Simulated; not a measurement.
# YSi2Pt2Pb2Ag2Br2O2, r2SCAN: a self-consistent calculation at fixed positions

Program: an electronic-structure code (development build), plane waves with its own PAW datasets. The cell is a stack of two films. It was generated, and needn't be a real material.

## Input

Lengths are in Å, energies in eV and positions fractional. Keys for the starting density, mixing and convergence are left out.

```yaml
crystal:
  lattice:
    - [4.097074, 0.067324, 0.014363]
    - [-0.067324, -4.028562, 0.05076]
    - [0.057787, -0.204226, 16.681694]
  atoms:
    - { symbol: "Y", position: [0.454269, 0.779461, 0.271993] }
    - { symbol: Si, position: [0.450615, 0.744656, 0.042195] }
    - { symbol: Si, position: [0.954486, 0.271257, 0.194471] }
    - { symbol: Pt, position: [0.473209, 0.272969, 0.117596] }
    - { symbol: Pt, position: [0.957968, 0.757912, 0.122305] }
    - { symbol: Pb, position: [0.576761, 0.499461, 0.577417] }
    - { symbol: Pb, position: [0.050207, 0.980497, 0.722193] }
    - { symbol: Ag, position: [0.591631, 0.48943, 0.872254] }
    - { symbol: Ag, position: [0.041854, 0.006702, 0.419052] }
    - { symbol: Br, position: [0.555454, 0.4573, 0.394964] }
    - { symbol: Br, position: [0.036166, 0.992509, 0.90319] }
    - { symbol: O, position: [0.572252, 0.993571, 0.656641] }
    - { symbol: O, position: [0.046139, 0.523937, 0.638853] }
kpoints:
  mp_grid: { grid: [5, 5, 1], shift: [0.5, 0.0, 0.0] }
magnetization:
  spin_polarized: false
scf:
  occupations: { method: fermi_dirac }
  lower_state_search: "off"
hamiltonian:
  pseudopotentials: { kind: paw }
  xc: r2scan
basis:
  ecutwfc: 500
```

## Result

- Free energy: -75985.2608 eV per cell, -5845.0201 eV per atom (its zero depends on the PAW datasets)
- Energy extrapolated to zero smearing: -75985.1879 eV per cell
- Valence electrons: 147
- k-points at the start of the run: 13
- Spin: not polarised

Electrons near each atom are the smooth valence density's integral over a sphere (radii in Å: Y 1.40, Si 1.40, Pt 1.40, Pb 1.40, Ag 1.40, Br 1.40, O 0.95). The spheres may overlap, only waves up to 11 Å⁻¹ are summed, and the values aren't ionic charges.

| Atom | Electrons |
|---|---|
| Y 1 | 8.92 |
| Si 2 | 3.64 |
| Si 3 | 3.96 |
| Pt 4 | 17.35 |
| Pt 5 | 17.36 |
| Pb 6 | 11.97 |
| Pb 7 | 11.94 |
| Ag 8 | 17.84 |
| Ag 9 | 17.98 |
| Br 10 | 6.29 |
| Br 11 | 6.11 |
| O 12 | 5.63 |
| O 13 | 5.64 |

Long-wave Fourier components of the smooth valence density, as its integral over the cell times exp(-iG·r), in electrons:

| h k l | d, Å | Re | Im |
|---|---|---|---|
| 0 0 1 | 16.677 | 4.65 | -5.94 |
| 0 0 2 | 8.339 | -2.45 | -15.7 |
| 0 0 3 | 5.559 | -14.1 | -16.3 |
| 0 0 4 | 4.169 | -53.5 | 13.4 |
| 1 0 0 | 4.095 | -3.73 | 6.27 |
| 0 1 0 | 4.026 | -0.14 | 6.43 |
| 1 0 1 | 3.984 | -16.8 | 2.99 |
| 1 0 -1 | 3.970 | -3.28 | 5.43 |
| 0 1 1 | 3.936 | -7.21 | -7.73 |
| 0 1 -1 | 3.891 | -14.0 | 7.89 |
| 1 0 2 | 3.687 | -1.32 | 4.31 |
| 1 0 -2 | 3.665 | -0.83 | 1.73 |
| 0 1 2 | 3.662 | -5.60 | -1.48 |
| 0 1 -2 | 3.591 | -8.99 | -9.97 |

This state isn't known to be the ground state.
